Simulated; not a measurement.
# Ni2N2, PBE0: a self-consistent calculation at fixed positions

Program: an electronic-structure code (development build), plane waves with its own PAW datasets. The cell is a known structure type with other elements put in, at an estimated volume. It was generated, and needn't be a real material.

## Input

Lengths are in Å, energies in eV and positions fractional. Keys for the starting density, mixing and convergence are left out.

```yaml
crystal:
  lattice:
    - [1.436953, 2.488875, 0.0]
    - [-1.436953, 2.488875, 0.0]
    - [0.0, 0.0, 4.668742]
  atoms:
    - { symbol: Ni, position: [0.3333, 0.3334, 0.0], spin: 2.0 }
    - { symbol: Ni, position: [0.6666, 0.6667, 0.5], spin: 2.0 }
    - { symbol: "N", position: [0.3333, 0.3334, 0.375] }
    - { symbol: "N", position: [0.6666, 0.6667, 0.875] }
kpoints:
  mp_grid: { grid: [7, 7, 4], shift: [0, 0, 0] }
magnetization:
  spin_polarized: true
scf:
  occupations: { method: fermi_dirac, width: 0.0157 }
hamiltonian:
  pseudopotentials: { kind: paw }
  xc: pbe0
basis:
  ecutwfc: 420
```

## Result

- Free energy: -12439.3133 eV per cell, -3109.8283 eV per atom (its zero depends on the PAW datasets)
- Energy extrapolated to zero smearing: -12439.3132 eV per cell
- Valence electrons: 46
- k-points at the start of the run: 48
- Spin: collinear
- Total spin moment of the cell: about -0.3 μB

Electrons near each atom are the smooth valence density's integral over a sphere (radii in Å: Ni 1.38, N 1.02). The spheres may overlap, only waves up to 11 Å⁻¹ are summed, and the values aren't ionic charges. The spin moments are the program's own, from other spheres that don't overlap.

| Atom | Electrons | Spin moment, μB |
|---|---|---|
| Ni 1 | 19.53 | 0.97 |
| Ni 2 | 19.53 | -1.15 |
| N 3 | 5.38 | -0.14 |
| N 4 | 5.37 | 0.04 |

Long-wave Fourier components of the smooth valence density, as its integral over the cell times exp(-iG·r), in electrons:

| h k l | d, Å | Re | Im |
|---|---|---|---|
| 1 0 0 | 2.489 | -15.1 | -0.02 |
| 0 1 0 | 2.489 | -15.1 | -0.01 |
| 1 1 0 | 2.489 | -15.1 | 0.01 |
| 0 0 2 | 2.334 | 23.5 | 5.28 |
| 1 0 1 | 2.196 | -2.99 | -16.5 |
| 1 0 -1 | 2.196 | 3.00 | -16.5 |
| 0 1 1 | 2.196 | -3.00 | -16.5 |
| 0 1 -1 | 2.196 | 2.99 | -16.5 |
| 1 1 1 | 2.196 | 3.00 | 16.5 |
| 1 1 -1 | 2.196 | -3.00 | 16.5 |
| 1 0 2 | 1.703 | -9.01 | -1.47 |
| 1 0 -2 | 1.703 | -9.03 | 1.45 |
| 0 1 2 | 1.703 | -9.01 | -1.47 |
| 0 1 -2 | 1.703 | -9.03 | 1.46 |

This state isn't known to be the ground state.
